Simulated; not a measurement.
# Ba4, PBE with spin-orbit coupling: a self-consistent calculation at fixed positions

Program: an electronic-structure code (development build), plane waves with its own PAW datasets. The cell is a known structure type with other elements put in, then strained and with its atoms displaced. It was generated, and needn't be a real material.

## Input

Lengths are in Å, energies in eV and positions fractional. Keys for the starting density, mixing and convergence are left out.

```yaml
crystal:
  lattice:
    - [1.886035, 3.313057, -0.007721]
    - [-1.836401, 3.284401, -0.021405]
    - [0.044314, -0.054456, 12.063237]
  atoms:
    - { symbol: Ba, position: [0.071939, 0.985121, 0.987159] }
    - { symbol: Ba, position: [0.962472, 0.900549, 0.491241] }
    - { symbol: Ba, position: [0.371872, 0.344984, 0.731054] }
    - { symbol: Ba, position: [0.715888, 0.593193, 0.254036] }
kpoints:
  mp_grid: { grid: [6, 6, 2], shift: [0.0, 0.5, 0.0] }
magnetization:
  noncollinear: true
  spin_orbit: true
scf:
  occupations: { method: cold, width: 0.0111 }
hamiltonian:
  pseudopotentials: { kind: paw_fr }
  xc: pbe
basis:
  ecutwfc: 420
```

## Result

- Free energy: -23815.0226 eV per cell, -5953.7556 eV per atom (its zero depends on the PAW datasets)
- Energy extrapolated to zero smearing: -23815.0226 eV per cell
- Valence electrons: 40
- k-points at the start of the run: 36
- Spin: spinor wavefunctions, with every site's spin moment under 0.01 μB

Electrons near each atom are the smooth valence density's integral over a sphere (radii in Å: Ba 1.40). The spheres may overlap, only waves up to 11 Å⁻¹ are summed, and the values aren't ionic charges.

| Atom | Electrons |
|---|---|
| Ba 1 | 7.47 |
| Ba 2 | 7.53 |
| Ba 3 | 7.51 |
| Ba 4 | 7.50 |

Long-wave Fourier components of the smooth valence density, as its integral over the cell times exp(-iG·r), in electrons:

| h k l | d, Å | Re | Im |
|---|---|---|---|
| 0 0 1 | 12.063 | -1.36 | 0.17 |
| 0 0 2 | 6.031 | 0.07 | 0.63 |
| 0 0 3 | 4.021 | 2.14 | 0.71 |
| 1 1 0 | 3.298 | 3.95 | 1.81 |
| 1 0 0 | 3.263 | 3.69 | 0.24 |
| 0 1 0 | 3.221 | 1.53 | 1.54 |
| 1 1 -1 | 3.189 | 8.01 | -5.23 |
| 1 1 1 | 3.174 | -5.58 | -3.71 |
| 1 0 1 | 3.151 | 6.38 | -3.88 |
| 1 0 -1 | 3.148 | -6.28 | -0.56 |
| 0 1 -1 | 3.120 | -4.02 | -2.57 |
| 0 1 1 | 3.103 | 5.90 | -0.35 |
| 0 0 4 | 3.016 | 12.9 | 3.01 |
| 1 1 -2 | 2.905 | 5.98 | 0.40 |

This state isn't known to be the ground state.
